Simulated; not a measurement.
# Pr2Cs2Cd2Se6, a composed functional: a self-consistent calculation at fixed positions

Program: an electronic-structure code (development build), plane waves with its own PAW datasets. The cell is strained, with displaced atoms. It was generated, and needn't be a real material.

## Input

Lengths are in Å, energies in eV and positions fractional. Keys for the starting density, mixing and convergence are left out.

```yaml
crystal:
  lattice:
    - [4.270009, 0.088353, -0.127703]
    - [1.975291, -7.657826, 0.010578]
    - [0.332714, 0.107274, -11.645677]
  atoms:
    - { symbol: Pr, position: [0.988521, 0.007629, 0.997043] }
    - { symbol: Pr, position: [0.008563, 0.990976, 0.502311] }
    - { symbol: Cs, position: [0.73784, 0.500167, 0.756099] }
    - { symbol: Cs, position: [0.237956, 0.477781, 0.260145] }
    - { symbol: Cd, position: [0.454414, 0.070173, 0.749248] }
    - { symbol: Cd, position: [0.566175, 0.921834, 0.241704] }
    - { symbol: Se, position: [0.074624, 0.876511, 0.752499] }
    - { symbol: Se, position: [0.925837, 0.129621, 0.256053] }
    - { symbol: Se, position: [0.393189, 0.241951, 0.948751] }
    - { symbol: Se, position: [0.631216, 0.757184, 0.449028] }
    - { symbol: Se, position: [0.610705, 0.748606, 0.055622] }
    - { symbol: Se, position: [0.383446, 0.256433, 0.562637] }
kpoints:
  mp_grid: { grid: [4, 3, 2], shift: [0.5, 0.0, 0.0] }
magnetization:
  spin_polarized: false
scf:
  occupations: { method: fermi_dirac, width: 0.0662 }
  lower_state_search: standard
hamiltonian:
  pseudopotentials: { kind: paw }
  xc: { exchange: r2scan, correlation: pbesol }
basis:
  ecutwfc: 500
```

## Result

- Free energy: -74784.9229 eV per cell, -6232.0769 eV per atom (its zero depends on the PAW datasets)
- Energy extrapolated to zero smearing: -74784.8445 eV per cell
- Valence electrons: 180
- k-points at the start of the run: 12
- Spin: not polarised

Electrons near each atom are the smooth valence density's integral over a sphere (radii in Å: Pr 1.40, Cs 1.40, Cd 1.40, Se 1.40). The spheres may overlap, only waves up to 11 Å⁻¹ are summed, and the values aren't ionic charges.

| Atom | Electrons |
|---|---|
| Pr 1 | 10.36 |
| Pr 2 | 10.35 |
| Cs 3 | 6.70 |
| Cs 4 | 6.70 |
| Cd 5 | 18.84 |
| Cd 6 | 18.80 |
| Se 7 | 15.21 |
| Se 8 | 15.18 |
| Se 9 | 15.17 |
| Se 10 | 15.15 |
| Se 11 | 15.13 |
| Se 12 | 15.10 |

Long-wave Fourier components of the smooth valence density, as its integral over the cell times exp(-iG·r), in electrons:

| h k l | d, Å | Re | Im |
|---|---|---|---|
| 0 0 1 | 11.629 | 0.59 | 1.11 |
| 0 1 0 | 7.696 | 62.3 | -0.49 |
| 0 1 -1 | 6.469 | -13.1 | -1.37 |
| 0 1 1 | 6.368 | 15.4 | 0.51 |
| 0 0 2 | 5.815 | -12.4 | -1.32 |
| 0 1 -2 | 4.678 | -20.2 | 1.76 |
| 0 1 2 | 4.602 | -19.4 | 0.91 |
| 1 0 0 | 4.151 | -29.5 | 3.16 |
| 1 1 0 | 4.065 | -26.8 | 2.19 |
| 1 0 1 | 3.987 | 21.9 | -1.30 |
| 1 1 1 | 3.900 | -15.2 | 0.33 |
| 0 0 3 | 3.876 | 0.43 | 1.23 |
| 0 2 0 | 3.848 | -8.79 | 2.92 |
| 1 0 -1 | 3.836 | -27.0 | 2.42 |

This state isn't known to be the ground state.
